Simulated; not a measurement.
# NiO2H, HSE06: a self-consistent calculation at fixed positions

Program: an electronic-structure code (development build), plane waves with its own PAW datasets. The cell is a known structure type with other elements put in, then strained and with its atoms displaced. It was generated, and needn't be a real material.

## Input

Lengths are in Å, energies in eV and positions fractional. Keys for the starting density, mixing and convergence are left out.

```yaml
crystal:
  lattice:
    - [3.000904, -0.005826, 0.033656]
    - [-1.505497, 2.393442, -0.013264]
    - [-1.449642, 0.806175, 4.536626]
  atoms:
    - { symbol: Ni, position: [0.001517, 0.01523, 0.000111], spin: 2.0 }
    - { symbol: O, position: [0.4113, 0.605891, 0.203683] }
    - { symbol: O, position: [0.596622, 0.400963, 0.806116] }
    - { symbol: H, position: [0.490114, 0.490969, 0.494019] }
kpoints:
  mp_grid: { grid: [7, 8, 4], shift: [0, 0, 0] }
magnetization:
  spin_polarized: true
scf:
  occupations: { method: fermi_dirac }
hamiltonian:
  pseudopotentials: { kind: paw }
  xc: hse06
basis:
  ecutwfc: 420
```

## Result

- Free energy: -6986.3696 eV per cell, -1746.5924 eV per atom (its zero depends on the PAW datasets)
- Energy extrapolated to zero smearing: -6986.3695 eV per cell
- Valence electrons: 31
- k-points at the start of the run: 114
- Spin: collinear
- Total spin moment of the cell: about 1.0 μB

Electrons near each atom are the smooth valence density's integral over a sphere (radii in Å: Ni 1.38, O 0.95, H 0.66). The spheres may overlap, only waves up to 11 Å⁻¹ are summed, and the values aren't ionic charges. The spin moments are the program's own, from other spheres that don't overlap.

| Atom | Electrons | Spin moment, μB |
|---|---|---|
| Ni 1 | 18.93 | 0.84 |
| O 2 | 5.79 | 0.05 |
| O 3 | 5.78 | 0.06 |
| H 4 | 0.57 | 0.00 |

Long-wave Fourier components of the smooth valence density, as its integral over the cell times exp(-iG·r), in electrons:

| h k l | d, Å | Re | Im |
|---|---|---|---|
| 0 0 1 | 4.551 | 18.2 | -0.14 |
| 1 0 0 | 2.503 | 5.28 | 0.03 |
| 1 -1 -1 | 2.495 | 5.62 | 0.89 |
| 1 -1 0 | 2.400 | 14.7 | 1.01 |
| 1 0 -1 | 2.362 | 14.1 | -0.08 |
| 0 1 0 | 2.353 | 5.43 | -1.02 |
| 0 0 2 | 2.276 | 6.12 | 0.35 |
| 0 1 1 | 2.258 | 14.0 | -1.19 |
| 1 0 1 | 2.057 | 6.05 | 0.20 |
| 1 -1 -2 | 2.024 | 5.68 | 0.60 |
| 0 1 -1 | 1.955 | 5.65 | -1.02 |
| 1 -1 1 | 1.879 | 15.0 | 0.64 |
| 1 0 -2 | 1.840 | 14.8 | 0.12 |
| 0 1 2 | 1.801 | 14.4 | -1.39 |

This state isn't known to be the ground state.
